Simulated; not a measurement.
# P15, a composed functional: a self-consistent calculation at fixed positions

Program: an electronic-structure code (development build), plane waves with its own PAW datasets. The cell is a slab in vacuum. It was generated, and needn't be a real material.

## Input

Lengths are in Å, energies in eV and positions fractional. Keys for the starting density, mixing and convergence are left out.

```yaml
crystal:
  lattice:
    - [3.691749, 0.0, 0.0]
    - [1.830384, -3.362908, 0.0]
    - [0.0, 0.0, 33.133825]
  atoms:
    - { symbol: P, position: [0.770344, 0.215489, 0.027061] }
    - { symbol: P, position: [0.732037, 0.242312, 0.153578] }
    - { symbol: P, position: [0.728527, 0.304352, 0.289244] }
    - { symbol: P, position: [0.688479, 0.330068, 0.408194] }
    - { symbol: P, position: [0.707797, 0.330423, 0.551307] }
    - { symbol: P, position: [0.171935, 0.042558, 0.066767] }
    - { symbol: P, position: [0.166441, 0.056616, 0.199219] }
    - { symbol: P, position: [0.214046, 0.020233, 0.327068] }
    - { symbol: P, position: [0.170649, 0.073284, 0.457445] }
    - { symbol: P, position: [0.148374, 0.149696, 0.589799] }
    - { symbol: P, position: [0.021199, 0.769027, 0.113385] }
    - { symbol: P, position: [0.955071, 0.850253, 0.242813] }
    - { symbol: P, position: [0.926804, 0.899725, 0.372888] }
    - { symbol: P, position: [0.892104, 0.930691, 0.505036] }
    - { symbol: P, position: [0.940528, 0.893211, 0.641303] }
kpoints:
  mp_grid: { grid: [6, 5, 1], shift: [0.0, 0.5, 0.0] }
magnetization:
  spin_polarized: false
scf:
  occupations: { method: fermi_dirac }
  lower_state_search: "off"
hamiltonian:
  pseudopotentials: { kind: paw }
  xc: { exchange: r2scan, correlation: pbe }
basis:
  ecutwfc: 500
```

## Result

- Free energy: -11374.4741 eV per cell, -758.2983 eV per atom (its zero depends on the PAW datasets)
- Energy extrapolated to zero smearing: -11374.3393 eV per cell
- Valence electrons: 75
- k-points at the start of the run: 16
- Spin: not polarised

Electrons near each atom are the smooth valence density's integral over a sphere (radii in Å: P 1.39). The spheres may overlap, only waves up to 11 Å⁻¹ are summed, and the values aren't ionic charges.

| Atom | Electrons |
|---|---|
| P 1 | 4.66 |
| P 2 | 4.83 |
| P 3 | 4.80 |
| P 4 | 4.96 |
| P 5 | 5.07 |
| P 6 | 5.11 |
| P 7 | 4.96 |
| P 8 | 4.99 |
| P 9 | 4.57 |
| P 10 | 4.80 |
| P 11 | 4.80 |
| P 12 | 4.84 |
| P 13 | 5.22 |
| P 14 | 4.82 |
| P 15 | 4.02 |

Long-wave Fourier components of the smooth valence density, as its integral over the cell times exp(-iG·r), in electrons:

| h k l | d, Å | Re | Im |
|---|---|---|---|
| 0 0 1 | 33.134 | -15.1 | -28.3 |
| 0 0 2 | 16.567 | 6.84 | -12.1 |
| 0 0 3 | 11.045 | 0.14 | -0.56 |
| 0 0 4 | 8.284 | -4.47 | -7.68 |
| 0 0 5 | 6.627 | 2.60 | -2.89 |
| 0 0 6 | 5.522 | -0.90 | -1.58 |
| 0 0 7 | 4.733 | -1.01 | -2.45 |
| 0 0 8 | 4.142 | 0.38 | -3.22 |
| 0 0 9 | 3.682 | -0.75 | -0.58 |
| 0 1 0 | 3.363 | 14.1 | -7.03 |
| 0 1 1 | 3.346 | -4.80 | -3.74 |
| 0 1 -1 | 3.346 | -0.69 | 6.54 |
| 0 0 10 | 3.313 | -0.87 | -1.29 |
| 0 1 2 | 3.296 | 0.31 | -5.89 |

This state isn't known to be the ground state.
